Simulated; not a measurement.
# TmO2K2, PBE: a self-consistent calculation at fixed positions

Program: an electronic-structure code (development build), plane waves with its own PAW datasets. The cell is a known structure type with other elements put in, then strained and with its atoms displaced. It was generated, and needn't be a real material.

## Input

Lengths are in Å, energies in eV and positions fractional. Keys for the starting density, mixing and convergence are left out.

```yaml
crystal:
  lattice:
    - [0.003969, 4.050509, -0.020532]
    - [3.899013, 0.003969, -0.001738]
    - [1.95459, 2.063834, -7.179978]
  atoms:
    - { symbol: Tm, position: [0.01731, 0.959377, 0.988394] }
    - { symbol: O, position: [0.140661, 0.164009, 0.718373] }
    - { symbol: O, position: [0.882019, 0.844374, 0.290835] }
    - { symbol: K, position: [0.296557, 0.317266, 0.354084] }
    - { symbol: K, position: [0.704988, 0.664846, 0.647034] }
kpoints:
  mp_grid: { grid: [5, 5, 3], shift: [0.5, 0.5, 0.0] }
magnetization:
  spin_polarized: false
scf:
  occupations: { method: fermi_dirac }
  lower_state_search: "off"
hamiltonian:
  pseudopotentials: { kind: paw }
  xc: pbe
basis:
  ecutwfc: 420
```

## Result

- Free energy: -17123.8550 eV per cell, -3424.7710 eV per atom (its zero depends on the PAW datasets)
- Energy extrapolated to zero smearing: -17123.6387 eV per cell
- Valence electrons: 53
- k-points at the start of the run: 38
- Spin: not polarised

Electrons near each atom are the smooth valence density's integral over a sphere (radii in Å: Tm 1.40, O 0.95, K 1.40). The spheres may overlap, only waves up to 11 Å⁻¹ are summed, and the values aren't ionic charges.

| Atom | Electrons |
|---|---|
| Tm 1 | 21.17 |
| O 2 | 5.64 |
| O 3 | 5.55 |
| K 4 | 7.89 |
| K 5 | 7.91 |

Long-wave Fourier components of the smooth valence density, as its integral over the cell times exp(-iG·r), in electrons:

| h k l | d, Å | Re | Im |
|---|---|---|---|
| 0 0 1 | 7.169 | 8.73 | 1.60 |
| 1 0 1 | 3.908 | 16.4 | -1.17 |
| 1 0 0 | 3.888 | 21.5 | -2.43 |
| 0 1 1 | 3.763 | 18.8 | 4.98 |
| 0 1 0 | 3.761 | 17.1 | 3.97 |
| 0 0 2 | 3.584 | 4.58 | 3.07 |
| 1 0 2 | 3.106 | 17.8 | 1.58 |
| 1 0 -1 | 3.075 | 17.4 | -2.56 |
| 0 1 2 | 3.022 | 16.8 | 7.32 |
| 0 1 -1 | 3.020 | 16.9 | 3.45 |
| 1 1 1 | 2.812 | 32.9 | 2.68 |
| 1 -1 0 | 2.806 | 32.1 | -6.39 |
| 1 1 2 | 2.624 | 8.06 | 4.31 |
| 1 -1 1 | 2.619 | 6.70 | -3.67 |

This state isn't known to be the ground state.
